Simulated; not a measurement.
# VK3F8C, PBE: a self-consistent calculation at fixed positions

Program: an electronic-structure code (development build), plane waves with its own PAW datasets. The cell is a known structure type with other elements put in, then strained and with its atoms displaced. It was generated, and needn't be a real material.

## Input

Lengths are in Å, energies in eV and positions fractional. Keys for the starting density, mixing and convergence are left out.

```yaml
crystal:
  lattice:
    - [4.638163, 4.814057, -0.017672]
    - [4.700275, -4.874185, -0.024129]
    - [3.177718, -0.023587, -4.918642]
  atoms:
    - { symbol: V, position: [0.416331, 0.41082, 0.792685], spin: 2.0 }
    - { symbol: K, position: [0.999563, 0.005269, 0.713513] }
    - { symbol: K, position: [0.773055, 0.335751, 0.151184] }
    - { symbol: K, position: [0.324914, 0.759622, 0.16682] }
    - { symbol: F, position: [0.308732, 0.308343, 0.140193] }
    - { symbol: F, position: [0.667808, 0.665496, 0.722406] }
    - { symbol: F, position: [0.668143, 0.670019, 0.334351] }
    - { symbol: F, position: [0.921419, 0.934946, 0.295806] }
    - { symbol: F, position: [0.452414, 0.164844, 0.700192] }
    - { symbol: F, position: [0.159134, 0.43614, 0.713928] }
    - { symbol: F, position: [0.651485, 0.237686, 0.733089] }
    - { symbol: F, position: [0.234055, 0.649171, 0.733692] }
    - { symbol: C, position: [0.753472, 0.760669, 0.446981] }
kpoints:
  mp_grid: { grid: [3, 3, 4], shift: [0.0, 0.5, 0.0] }
magnetization:
  spin_polarized: true
scf:
  occupations: { method: fermi_dirac }
hamiltonian:
  pseudopotentials: { kind: paw }
  xc: pbe
basis:
  ecutwfc: 420
```

## Result

- Free energy: -14234.4236 eV per cell, -1094.9557 eV per atom (its zero depends on the PAW datasets)
- Energy extrapolated to zero smearing: -14234.3634 eV per cell
- Valence electrons: 100
- k-points at the start of the run: 19
- Spin: collinear
- Total spin moment of the cell: about 2.2 μB

Electrons near each atom are the smooth valence density's integral over a sphere (radii in Å: V 1.40, K 1.40, F 0.96, C 1.06). The spheres may overlap, only waves up to 11 Å⁻¹ are summed, and the values aren't ionic charges. The spin moments are the program's own, from other spheres that don't overlap.

| Atom | Electrons | Spin moment, μB |
|---|---|---|
| V 1 | 13.30 | 1.43 |
| K 2 | 7.81 | 0.00 |
| K 3 | 7.81 | 0.00 |
| K 4 | 7.80 | 0.00 |
| F 5 | 6.79 | 0.07 |
| F 6 | 6.88 | 0.01 |
| F 7 | 6.92 | 0.00 |
| F 8 | 6.87 | 0.00 |
| F 9 | 6.86 | -0.01 |
| F 10 | 6.82 | -0.01 |
| F 11 | 6.85 | -0.01 |
| F 12 | 6.80 | 0.01 |
| C 13 | 5.65 | -0.01 |

Long-wave Fourier components of the smooth valence density, as its integral over the cell times exp(-iG·r), in electrons:

| h k l | d, Å | Re | Im |
|---|---|---|---|
| 0 1 0 | 6.115 | -14.2 | -3.83 |
| 1 0 0 | 6.056 | -13.5 | -2.23 |
| 0 1 1 | 5.014 | 7.65 | -20.1 |
| 1 0 1 | 4.975 | 7.78 | -19.7 |
| 0 0 1 | 4.904 | -1.18 | 19.6 |
| 1 -1 0 | 4.844 | 19.2 | 0.69 |
| 1 1 1 | 4.473 | -13.4 | 2.64 |
| 1 1 0 | 3.910 | 10.5 | 15.6 |
| 1 -1 -1 | 3.449 | -7.55 | -0.48 |
| 1 -1 1 | 3.444 | -6.09 | 0.33 |
| 0 2 1 | 3.307 | 8.59 | 20.7 |
| 2 0 1 | 3.265 | 9.89 | 22.0 |
| 0 1 -1 | 3.213 | -16.7 | 0.37 |
| 1 0 -1 | 3.206 | -13.8 | 0.43 |

This state isn't known to be the ground state.
